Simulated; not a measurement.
# WSrO6Co, PBE: a self-consistent calculation at fixed positions

Program: an electronic-structure code (development build), plane waves with its own PAW datasets. The cell is a crystal's, with a point defect. It was generated, and needn't be a real material.

## Input

Lengths are in Å, energies in eV and positions fractional. Keys for the starting density, mixing and convergence are left out.

```yaml
crystal:
  lattice:
    - [-0.092543, 3.996401, 4.085266]
    - [4.075815, -0.141171, 4.133894]
    - [3.929357, 3.898572, 0.005287]
  atoms:
    - { symbol: W, position: [0.989097, 0.977105, 0.977161] }
    - { symbol: Sr, position: [0.744052, 0.762309, 0.754057] }
    - { symbol: O, position: [0.737658, 0.271954, 0.251428] }
    - { symbol: O, position: [0.236571, 0.757115, 0.26268] }
    - { symbol: O, position: [0.267357, 0.743648, 0.742845] }
    - { symbol: O, position: [0.761832, 0.242128, 0.74575] }
    - { symbol: O, position: [0.232881, 0.232849, 0.782252] }
    - { symbol: O, position: [0.750476, 0.757035, 0.23651] }
    - { symbol: Co, position: [0.535854, 0.512206, 0.48301] }
kpoints:
  mp_grid: { grid: [4, 4, 4], shift: [0.0, 0.5, 0.5] }
magnetization:
  spin_polarized: false
scf:
  occupations: { method: fermi_dirac }
  lower_state_search: "off"
hamiltonian:
  pseudopotentials: { kind: paw }
  xc: pbe
basis:
  ecutwfc: 420
```

## Result

- Free energy: -22458.8674 eV per cell, -2495.4297 eV per atom (its zero depends on the PAW datasets)
- Energy extrapolated to zero smearing: -22458.7272 eV per cell
- Valence electrons: 77
- k-points at the start of the run: 32
- Spin: not polarised

Electrons near each atom are the smooth valence density's integral over a sphere (radii in Å: W 1.40, Sr 1.40, O 0.95, Co 1.39). The spheres may overlap, only waves up to 11 Å⁻¹ are summed, and the values aren't ionic charges.

| Atom | Electrons |
|---|---|
| W 1 | 12.88 |
| Sr 2 | 7.96 |
| O 3 | 5.50 |
| O 4 | 5.51 |
| O 5 | 5.65 |
| O 6 | 5.68 |
| O 7 | 5.48 |
| O 8 | 5.71 |
| Co 9 | 16.89 |

Long-wave Fourier components of the smooth valence density, as its integral over the cell times exp(-iG·r), in electrons:

| h k l | d, Å | Re | Im |
|---|---|---|---|
| 0 1 0 | 4.815 | -3.55 | 9.47 |
| 1 0 0 | 4.740 | -3.88 | 10.7 |
| 1 1 1 | 4.594 | -5.90 | -0.43 |
| 0 0 1 | 4.586 | -3.64 | 6.41 |
| 1 1 0 | 4.106 | 26.6 | -3.42 |
| 0 1 1 | 4.043 | 26.8 | 3.51 |
| 1 0 1 | 4.013 | 26.7 | 0.41 |
| 1 -1 0 | 2.936 | 14.9 | -1.98 |
| 1 2 1 | 2.900 | 13.4 | -0.39 |
| 0 1 -1 | 2.885 | 14.6 | -4.09 |
| 1 0 -1 | 2.863 | 14.0 | -4.61 |
| 2 1 1 | 2.856 | 12.8 | -3.39 |
| 1 1 2 | 2.768 | 13.2 | 2.12 |
| 1 2 0 | 2.497 | -7.68 | 2.41 |

This state isn't known to be the ground state.
